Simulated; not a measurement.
# La2P2Cu2, PBEsol +U: a self-consistent calculation at fixed positions

Program: an electronic-structure code (development build), plane waves with its own PAW datasets. The cell is a known structure type with other elements put in, then strained and with its atoms displaced. It was generated, and needn't be a real material.

## Input

Lengths are in Å, energies in eV and positions fractional. Keys for the starting density, mixing and convergence are left out.

```yaml
crystal:
  lattice:
    - [4.356196, 0.002991, 0.002303]
    - [-2.175507, 3.770402, 0.002534]
    - [0.004215, 0.007789, 7.962523]
  atoms:
    - { symbol: La, position: [0.024505, 0.017441, 0.993763] }
    - { symbol: La, position: [0.991476, 0.00026, 0.497746] }
    - { symbol: P, position: [0.333264, 0.677766, 0.741308] }
    - { symbol: P, position: [0.656137, 0.331859, 0.255488] }
    - { symbol: Cu, position: [0.319645, 0.674697, 0.232863] }
    - { symbol: Cu, position: [0.660958, 0.324835, 0.757528] }
kpoints:
  mp_grid: { grid: [5, 5, 3], shift: [0.0, 0.0, 0.5] }
magnetization:
  spin_polarized: false
scf:
  occupations: { method: cold, width: 0.0175 }
  lower_state_search: "off"
hamiltonian:
  pseudopotentials: { kind: paw }
  xc: pbesol
  hubbard:
    projectors: all-electron-ortho-atomic
    sites: [{ species: Cu, l: d, u_eff: 5.19 }]
basis:
  ecutwfc: 420
```

## Result

- Free energy: -26984.0737 eV per cell, -4497.3456 eV per atom (its zero depends on the PAW datasets)
- Energy extrapolated to zero smearing: -26984.0735 eV per cell
- Valence electrons: 70
- k-points at the start of the run: 38
- Spin: not polarised

Electrons near each atom are the smooth valence density's integral over a sphere (radii in Å: La 1.40, P 1.39, Cu 1.40). The spheres may overlap, only waves up to 11 Å⁻¹ are summed, and the values aren't ionic charges.

| Atom | Electrons |
|---|---|
| La 1 | 8.20 |
| La 2 | 8.17 |
| P 3 | 4.46 |
| P 4 | 4.44 |
| Cu 5 | 18.58 |
| Cu 6 | 18.59 |

Eigenvalues of the Hubbard occupation matrices (for one spin):

- Cu 5 3d: 0.98 0.98 0.98 0.98 0.99
- Cu 6 3d: 0.97 0.98 0.98 0.98 0.98

Long-wave Fourier components of the smooth valence density, as its integral over the cell times exp(-iG·r), in electrons:

| h k l | d, Å | Re | Im |
|---|---|---|---|
| 0 0 1 | 7.963 | 2.44 | 0.31 |
| 0 0 2 | 3.981 | -25.8 | -1.41 |
| 1 0 0 | 3.775 | -7.05 | -1.59 |
| 0 1 0 | 3.772 | -5.93 | -0.56 |
| 1 -1 0 | 3.770 | -9.64 | -1.19 |
| 1 0 1 | 3.413 | -24.0 | -3.28 |
| 0 1 1 | 3.411 | 22.3 | 0.51 |
| 1 0 -1 | 3.408 | 21.9 | -0.42 |
| 1 -1 -1 | 3.408 | -22.6 | -1.17 |
| 1 -1 1 | 3.407 | 20.0 | 1.50 |
| 0 1 -1 | 3.406 | -24.3 | 0.00 |
| 1 0 2 | 2.742 | 17.2 | 1.24 |
| 0 1 2 | 2.741 | 24.6 | 0.98 |
| 1 -1 -2 | 2.738 | 19.8 | -0.27 |

This state isn't known to be the ground state.
